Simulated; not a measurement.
# Zr2SeN2, r2SCAN: a self-consistent calculation at fixed positions

Program: an electronic-structure code (development build), plane waves with its own PAW datasets. The cell is a known structure type with other elements put in, then strained and with its atoms displaced. It was generated, and needn't be a real material.

## Input

Lengths are in Å, energies in eV and positions fractional. Keys for the starting density, mixing and convergence are left out.

```yaml
crystal:
  lattice:
    - [1.861209, 3.261746, -0.004603]
    - [-1.860367, 3.261261, 0.007213]
    - [-0.021017, 0.00268, 6.654628]
  atoms:
    - { symbol: Zr, position: [0.686755, 0.643051, 0.277502] }
    - { symbol: Zr, position: [0.335764, 0.339438, 0.706956] }
    - { symbol: Se, position: [0.012328, 0.99995, 0.999718] }
    - { symbol: "N", position: [0.679023, 0.639443, 0.624121] }
    - { symbol: "N", position: [0.341956, 0.337982, 0.390385] }
kpoints:
  mp_grid: { grid: [6, 6, 3], shift: [0.5, 0.5, 0.5] }
magnetization:
  spin_polarized: false
scf:
  occupations: { method: gaussian, width: 0.0436 }
  lower_state_search: "off"
hamiltonian:
  pseudopotentials: { kind: paw }
  xc: r2scan
basis:
  ecutwfc: 500
```

## Result

- Free energy: -14646.2249 eV per cell, -2929.2450 eV per atom (its zero depends on the PAW datasets)
- Energy extrapolated to zero smearing: -14646.2249 eV per cell
- Valence electrons: 50
- k-points at the start of the run: 54
- Spin: not polarised

Electrons near each atom are the smooth valence density's integral over a sphere (radii in Å: Zr 1.40, Se 1.40, N 1.02). The spheres may overlap, only waves up to 11 Å⁻¹ are summed, and the values aren't ionic charges.

| Atom | Electrons |
|---|---|
| Zr 1 | 9.91 |
| Zr 2 | 10.09 |
| Se 3 | 15.31 |
| N 4 | 4.92 |
| N 5 | 4.93 |

Long-wave Fourier components of the smooth valence density, as the integral over the cell of the density times exp(-iG·r), in electrons:

| h k l | d, Å | Re | Im |
|---|---|---|---|
| 0 0 1 | 6.654 | 3.22 | 0.15 |
| 0 0 2 | 3.327 | 0.73 | -1.22 |
| 1 1 0 | 3.261 | 2.33 | -0.82 |
| 1 0 0 | 3.233 | 2.05 | -0.24 |
| 0 1 0 | 3.232 | -0.26 | -0.72 |
| 1 1 1 | 2.930 | 8.57 | -1.39 |
| 1 1 -1 | 2.928 | 19.6 | -1.65 |
| 0 1 1 | 2.914 | 20.4 | 1.07 |
| 1 0 -1 | 2.914 | 8.66 | 0.08 |
| 1 0 1 | 2.902 | 20.0 | -0.89 |
| 0 1 -1 | 2.901 | 9.93 | 0.75 |
| 1 1 2 | 2.330 | 10.6 | 0.30 |
| 1 1 -2 | 2.328 | 13.9 | -0.32 |
| 0 1 2 | 2.325 | 14.4 | 0.19 |

This state isn't known to be the ground state.
